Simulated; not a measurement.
# Ir4Zr4Ge4, PBEsol with spin-orbit coupling: a self-consistent calculation at fixed positions

Program: an electronic-structure code (development build), plane waves with its own PAW datasets. The cell is a known structure type with other elements put in, at an estimated volume. It was generated, and needn't be a real material.

## Input

Lengths are in Å, energies in eV and positions fractional. Keys for the starting density, mixing and convergence are left out.

```yaml
crystal:
  lattice:
    - [6.379502, 0.0, 0.0]
    - [0.0, 4.011896, 0.0]
    - [0.0, 0.0, 7.203557]
  atoms:
    - { symbol: Ir, position: [0.338, 0.25, 0.43821] }
    - { symbol: Ir, position: [0.162, 0.75, 0.93821] }
    - { symbol: Ir, position: [0.838, 0.25, 0.06179] }
    - { symbol: Ir, position: [0.662, 0.75, 0.56179] }
    - { symbol: Zr, position: [0.9902, 0.25, 0.6899] }
    - { symbol: Zr, position: [0.5098, 0.75, 0.1899] }
    - { symbol: Zr, position: [0.4902, 0.25, 0.8101] }
    - { symbol: Zr, position: [0.0098, 0.75, 0.3101] }
    - { symbol: Ge, position: [0.2118, 0.25, 0.1152] }
    - { symbol: Ge, position: [0.2882, 0.75, 0.6152] }
    - { symbol: Ge, position: [0.7118, 0.25, 0.3848] }
    - { symbol: Ge, position: [0.7882, 0.75, 0.8848] }
kpoints:
  mp_grid: { grid: [3, 5, 3], shift: [0.5, 0.0, 0.5] }
magnetization:
  noncollinear: true
  spin_orbit: true
scf:
  occupations: { method: fermi_dirac }
hamiltonian:
  pseudopotentials: { kind: paw_fr }
  xc: pbesol
basis:
  ecutwfc: 420
```

## Result

- Free energy: -80863.4551 eV per cell, -6738.6213 eV per atom (its zero depends on the PAW datasets)
- Energy extrapolated to zero smearing: -80863.3540 eV per cell
- Valence electrons: 172
- k-points at the start of the run: 12
- Spin: spinor wavefunctions, with every site's spin moment under 0.01 μB

Electrons near each atom are the smooth valence density's integral over a sphere (radii in Å: Ir 1.40, Zr 1.40, Ge 1.40). The spheres may overlap, only waves up to 11 Å⁻¹ are summed, and the values aren't ionic charges.

| Atom | Electrons |
|---|---|
| Ir 1 | 16.42 |
| Ir 2 | 16.42 |
| Ir 3 | 16.42 |
| Ir 4 | 16.42 |
| Zr 5 | 10.20 |
| Zr 6 | 10.20 |
| Zr 7 | 10.20 |
| Zr 8 | 10.20 |
| Ge 9 | 13.90 |
| Ge 10 | 13.90 |
| Ge 11 | 13.90 |
| Ge 12 | 13.90 |

Long-wave Fourier components of the smooth valence density, as its integral over the cell times exp(-iG·r), in electrons:

| h k l | d, Å | Re | Im |
|---|---|---|---|
| 1 0 1 | 4.776 | 21.9 | 0.00 |
| 1 0 -1 | 4.776 | 21.9 | 0.00 |
| 0 0 2 | 3.602 | 17.5 | 0.00 |
| 0 1 1 | 3.505 | -19.1 | 0.00 |
| 0 1 -1 | 3.505 | 19.1 | 0.00 |
| 2 0 0 | 3.190 | -29.4 | 0.00 |
| 1 0 2 | 3.136 | -12.5 | 0.00 |
| 1 0 -2 | 3.136 | 12.5 | 0.00 |
| 1 1 1 | 3.072 | 3.04 | 0.00 |
| 1 1 -1 | 3.072 | 3.04 | 0.00 |
| 1 -1 1 | 3.072 | -3.04 | 0.00 |
| 1 -1 -1 | 3.072 | -3.04 | 0.00 |
| 2 0 1 | 2.917 | -1.20 | 0.00 |
| 2 0 -1 | 2.917 | 1.20 | 0.00 |

This state isn't known to be the ground state.
